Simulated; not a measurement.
# Na2O4H6, LDA: a self-consistent calculation at fixed positions

Program: an electronic-structure code (development build), plane waves with its own PAW datasets. The cell is a known structure type with other elements put in, at an estimated volume. It was generated, and needn't be a real material.

## Input

Lengths are in Å, energies in eV and positions fractional. Keys for the starting density, mixing and convergence are left out.

```yaml
crystal:
  lattice:
    - [0.0, 3.88561, 0.0]
    - [3.88561, 0.0, 0.0]
    - [1.942805, 1.942805, -6.858428]
  atoms:
    - { symbol: Na, position: [0.875, 0.125, 0.75] }
    - { symbol: Na, position: [0.125, 0.875, 0.25] }
    - { symbol: O, position: [0.706, 0.456, 0.088] }
    - { symbol: O, position: [0.456, 0.706, 0.588] }
    - { symbol: O, position: [0.294, 0.544, 0.912] }
    - { symbol: O, position: [0.544, 0.294, 0.412] }
    - { symbol: H, position: [0.625, 0.375, 0.25] }
    - { symbol: H, position: [0.375, 0.625, 0.75] }
    - { symbol: H, position: [0.5, 0.5, 0.0] }
    - { symbol: H, position: [0.5, 0.0, 0.5] }
    - { symbol: H, position: [0.0, 0.5, 0.0] }
    - { symbol: H, position: [0.5, 0.5, 0.5] }
kpoints:
  mp_grid: { grid: [5, 5, 3], shift: [0.0, 0.0, 0.5] }
magnetization:
  spin_polarized: false
scf:
  occupations: { method: fermi_dirac }
  lower_state_search: "off"
hamiltonian:
  pseudopotentials: { kind: paw }
  xc: lda
basis:
  ecutwfc: 420
```

## Result

- Free energy: -5250.2482 eV per cell, -437.5207 eV per atom (its zero depends on the PAW datasets)
- Energy extrapolated to zero smearing: -5250.2482 eV per cell
- Valence electrons: 48
- k-points at the start of the run: 24
- Spin: not polarised

Electrons near each atom are the smooth valence density's integral over a sphere (radii in Å: Na 1.40, O 0.95, H 0.66). The spheres may overlap, only waves up to 11 Å⁻¹ are summed, and the values aren't ionic charges.

| Atom | Electrons |
|---|---|
| Na 1 | 8.11 |
| Na 2 | 8.11 |
| O 3 | 5.99 |
| O 4 | 5.99 |
| O 5 | 5.99 |
| O 6 | 5.99 |
| H 7 | 1.08 |
| H 8 | 1.08 |
| H 9 | 0.98 |
| H 10 | 0.98 |
| H 11 | 0.98 |
| H 12 | 0.98 |

Long-wave Fourier components of the smooth valence density, as its integral over the cell times exp(-iG·r), in electrons:

| h k l | d, Å | Re | Im |
|---|---|---|---|
| 0 1 0 | 3.739 | -4.63 | 0.00 |
| 1 0 0 | 3.739 | -4.63 | 0.00 |
| 0 1 1 | 3.739 | -4.63 | 0.00 |
| 1 0 1 | 3.739 | 4.63 | 0.00 |
| 0 0 2 | 3.429 | -3.81 | 0.00 |
| 0 1 2 | 2.961 | -8.96 | 0.00 |
| 0 1 -1 | 2.961 | -8.96 | 0.00 |
| 1 0 2 | 2.961 | -8.96 | 0.00 |
| 1 0 -1 | 2.961 | 8.96 | 0.00 |
| 1 1 0 | 2.550 | 21.7 | 0.00 |
| 1 1 2 | 2.550 | -21.7 | 0.00 |
| 1 -1 1 | 2.550 | -21.7 | 0.00 |
| 1 -1 -1 | 2.550 | 21.7 | 0.00 |
| 0 1 3 | 2.241 | -16.7 | 0.00 |

This state isn't known to be the ground state.
